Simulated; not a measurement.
# Sb2Ta2O8, r2SCAN: a self-consistent calculation at fixed positions

Program: an electronic-structure code (development build), plane waves with its own PAW datasets. The cell is a known structure type with other elements put in, at an estimated volume. It was generated, and needn't be a real material.

## Input

Lengths are in Å, energies in eV and positions fractional. Keys for the starting density, mixing and convergence are left out.

```yaml
crystal:
  lattice:
    - [3.845395, 0.0, 0.0]
    - [1.922697, -7.379302, 0.0]
    - [0.0, 0.0, -5.521175]
  atoms:
    - { symbol: Sb, position: [0.3183, 0.3634, 0.75] }
    - { symbol: Sb, position: [0.6817, 0.6366, 0.25] }
    - { symbol: Ta, position: [0.0819, 0.8362, 0.75] }
    - { symbol: Ta, position: [0.9181, 0.1638, 0.25] }
    - { symbol: O, position: [0.0, 0.0, 0.0] }
    - { symbol: O, position: [0.0, 0.0, 0.5] }
    - { symbol: O, position: [0.6105, 0.779, 0.75] }
    - { symbol: O, position: [0.3895, 0.221, 0.25] }
    - { symbol: O, position: [0.1763, 0.6474, 0.513] }
    - { symbol: O, position: [0.8237, 0.3526, 0.013] }
    - { symbol: O, position: [0.8237, 0.3526, 0.487] }
    - { symbol: O, position: [0.1763, 0.6474, 0.987] }
kpoints:
  mp_grid: { grid: [5, 3, 3], shift: [0.0, 0.5, 0.0] }
magnetization:
  spin_polarized: false
scf:
  occupations: { method: fermi_dirac }
  lower_state_search: "off"
hamiltonian:
  pseudopotentials: { kind: paw }
  xc: r2scan
basis:
  ecutwfc: 500
```

## Result

- Free energy: -37439.2467 eV per cell, -3119.9372 eV per atom (its zero depends on the PAW datasets)
- Energy extrapolated to zero smearing: -37439.2467 eV per cell
- Valence electrons: 104
- k-points at the start of the run: 16
- Spin: not polarised

Electrons near each atom are the smooth valence density's integral over a sphere (radii in Å: Sb 1.40, Ta 1.40, O 0.95). The spheres may overlap, only waves up to 11 Å⁻¹ are summed, and the values aren't ionic charges.

| Atom | Electrons |
|---|---|
| Sb 1 | 12.60 |
| Sb 2 | 12.60 |
| Ta 3 | 12.65 |
| Ta 4 | 12.65 |
| O 5 | 5.98 |
| O 6 | 5.98 |
| O 7 | 5.83 |
| O 8 | 5.83 |
| O 9 | 5.77 |
| O 10 | 5.77 |
| O 11 | 5.77 |
| O 12 | 5.77 |

Long-wave Fourier components of the smooth valence density, as its integral over the cell times exp(-iG·r), in electrons:

| h k l | d, Å | Re | Im |
|---|---|---|---|
| 0 1 0 | 7.379 | -6.03 | 0.00 |
| 0 1 1 | 4.421 | -10.5 | 0.00 |
| 0 1 -1 | 4.421 | 10.5 | 0.00 |
| 1 0 0 | 3.721 | 16.6 | 0.00 |
| 1 1 0 | 3.721 | 16.6 | 0.00 |
| 0 2 0 | 3.690 | -15.4 | 0.00 |
| 1 0 1 | 3.086 | 18.1 | 0.00 |
| 1 0 -1 | 3.086 | -18.1 | 0.00 |
| 1 1 1 | 3.086 | -18.1 | 0.00 |
| 1 1 -1 | 3.086 | 18.1 | 0.00 |
| 0 2 1 | 3.068 | -31.1 | 0.00 |
| 0 2 -1 | 3.068 | 31.1 | 0.00 |
| 1 2 0 | 3.030 | 12.9 | 0.00 |
| 1 -1 0 | 3.030 | 12.9 | 0.00 |

This state isn't known to be the ground state.
